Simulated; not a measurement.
# Ni4B4W2C3, PBE: a self-consistent calculation at fixed positions

Program: an electronic-structure code (development build), plane waves with its own PAW datasets. The cell is a crystal's, with a point defect. It was generated, and needn't be a real material.

## Input

Lengths are in Å, energies in eV and positions fractional. Keys for the starting density, mixing and convergence are left out.

```yaml
crystal:
  lattice:
    - [-0.001298, 3.374459, -0.005749]
    - [3.369917, -0.001298, 0.002421]
    - [1.675588, 1.707293, -12.158856]
  atoms:
    - { symbol: Ni, position: [0.085643, 0.618566, 0.79858] }
    - { symbol: Ni, position: [0.60852, 0.095708, 0.794253] }
    - { symbol: Ni, position: [0.899553, 0.41661, 0.204182] }
    - { symbol: Ni, position: [0.381127, 0.878488, 0.203627] }
    - { symbol: B, position: [0.118777, 0.177898, 0.705584] }
    - { symbol: B, position: [0.867585, 0.865648, 0.29439] }
    - { symbol: B, position: [0.551658, 0.552276, 0.889218] }
    - { symbol: B, position: [0.444572, 0.424488, 0.113526] }
    - { symbol: W, position: [0.990517, 0.994911, 0.004832] }
    - { symbol: C, position: [0.224148, 0.215919, 0.589532] }
    - { symbol: C, position: [0.784343, 0.789562, 0.409539] }
    - { symbol: C, position: [0.485103, 0.507428, 0.006602] }
    - { symbol: W, position: [0.300355, 0.296105, 0.397617] }
kpoints:
  mp_grid: { grid: [5, 5, 2], shift: [0.0, 0.5, 0.0] }
magnetization:
  spin_polarized: false
scf:
  occupations: { method: fermi_dirac }
  lower_state_search: "off"
hamiltonian:
  pseudopotentials: { kind: paw }
  xc: pbe
basis:
  ecutwfc: 420
```

## Result

- Free energy: -45496.7505 eV per cell, -3499.7500 eV per atom (its zero depends on the PAW datasets)
- Energy extrapolated to zero smearing: -45496.6151 eV per cell
- Valence electrons: 124
- k-points at the start of the run: 26
- Spin: not polarised

Electrons near each atom are the smooth valence density's integral over a sphere (radii in Å: Ni 1.38, B 1.15, W 1.40, C 1.06). The spheres may overlap, only waves up to 11 Å⁻¹ are summed, and the values aren't ionic charges.

| Atom | Electrons |
|---|---|
| Ni 1 | 18.42 |
| Ni 2 | 18.41 |
| Ni 3 | 18.62 |
| Ni 4 | 18.64 |
| B 5 | 3.65 |
| B 6 | 3.85 |
| B 7 | 3.68 |
| B 8 | 4.04 |
| W 9 | 12.18 |
| C 10 | 3.59 |
| C 11 | 3.99 |
| C 12 | 4.63 |
| W 13 | 12.08 |

Long-wave Fourier components of the smooth valence density, as its integral over the cell times exp(-iG·r), in electrons:

| h k l | d, Å | Re | Im |
|---|---|---|---|
| 0 0 1 | 12.157 | 22.9 | -8.64 |
| 0 0 2 | 6.079 | -37.7 | 10.2 |
| 0 0 3 | 4.052 | -29.5 | -9.83 |
| 1 0 1 | 3.344 | 1.34 | 7.54 |
| 1 0 0 | 3.341 | 5.42 | -6.85 |
| 0 1 0 | 3.339 | 2.38 | -3.35 |
| 0 1 1 | 3.337 | 4.04 | 12.0 |
| 1 0 2 | 3.119 | 0.33 | -4.20 |
| 0 1 -1 | 3.113 | 2.00 | 3.48 |
| 1 0 -1 | 3.111 | 7.60 | 4.34 |
| 0 1 2 | 3.110 | 4.03 | -5.55 |
| 0 0 4 | 3.039 | 20.7 | 2.65 |
| 1 0 3 | 2.777 | 2.76 | 0.40 |
| 0 1 -2 | 2.772 | 2.50 | -3.66 |

This state isn't known to be the ground state.
